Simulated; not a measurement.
# LuRh3B2, r2SCAN: a self-consistent calculation at fixed positions

Program: an electronic-structure code (development build), plane waves with its own PAW datasets. The cell is a crystal's, with a point defect. It was generated, and needn't be a real material.

## Input

Lengths are in Å, energies in eV and positions fractional. Keys for the starting density, mixing and convergence are left out.

```yaml
crystal:
  lattice:
    - [5.470984, 0.007827, 0.03518]
    - [-2.728714, 4.718316, 0.071351]
    - [0.02007, 0.058589, 3.145884]
  atoms:
    - { symbol: Lu, position: [0.009041, 0.981971, 0.93014] }
    - { symbol: Rh, position: [0.498111, 0.995663, 0.506816] }
    - { symbol: B, position: [0.519915, 0.546394, 0.493834] }
    - { symbol: Rh, position: [0.031459, 0.539521, 0.470435] }
    - { symbol: B, position: [0.324567, 0.666306, 0.995478] }
    - { symbol: Rh, position: [0.704084, 0.329481, 0.000403] }
kpoints:
  mp_grid: { grid: [4, 4, 6], shift: [0.0, 0.0, 0.0] }
magnetization:
  spin_polarized: false
scf:
  occupations: { method: fermi_dirac }
  lower_state_search: "off"
hamiltonian:
  pseudopotentials: { kind: paw }
  xc: r2scan
basis:
  ecutwfc: 500
```

## Result

- Free energy: -34299.1151 eV per cell, -5716.5192 eV per atom (its zero depends on the PAW datasets)
- Energy extrapolated to zero smearing: -34299.0547 eV per cell
- Valence electrons: 82
- k-points at the start of the run: 52
- Spin: not polarised

Electrons near each atom are the smooth valence density's integral over a sphere (radii in Å: Lu 1.40, Rh 1.40, B 1.15). The spheres may overlap, only waves up to 11 Å⁻¹ are summed, and the values aren't ionic charges.

| Atom | Electrons |
|---|---|
| Lu 1 | 22.88 |
| Rh 2 | 17.01 |
| B 3 | 2.40 |
| Rh 4 | 17.18 |
| B 5 | 2.98 |
| Rh 6 | 17.34 |

Long-wave Fourier components of the smooth valence density, as its integral over the cell times exp(-iG·r), in electrons:

| h k l | d, Å | Re | Im |
|---|---|---|---|
| 1 0 0 | 4.738 | 13.6 | 7.60 |
| 1 -1 0 | 4.728 | -16.2 | -11.8 |
| 0 1 0 | 4.720 | 11.4 | -3.51 |
| 0 0 1 | 3.144 | 5.09 | 5.89 |
| 2 -1 0 | 2.735 | 24.5 | -6.77 |
| 1 1 0 | 2.731 | 9.16 | 2.40 |
| 1 -2 0 | 2.725 | 24.5 | -4.37 |
| 0 1 1 | 2.663 | 9.30 | 0.14 |
| 1 0 1 | 2.656 | 12.6 | 13.9 |
| 1 -1 -1 | 2.627 | 23.5 | -16.0 |
| 1 -1 1 | 2.609 | 25.4 | -0.18 |
| 1 0 -1 | 2.584 | 12.1 | 4.50 |
| 0 1 -1 | 2.573 | 9.83 | -17.2 |
| 2 0 0 | 2.369 | 23.9 | -8.93 |

This state isn't known to be the ground state.
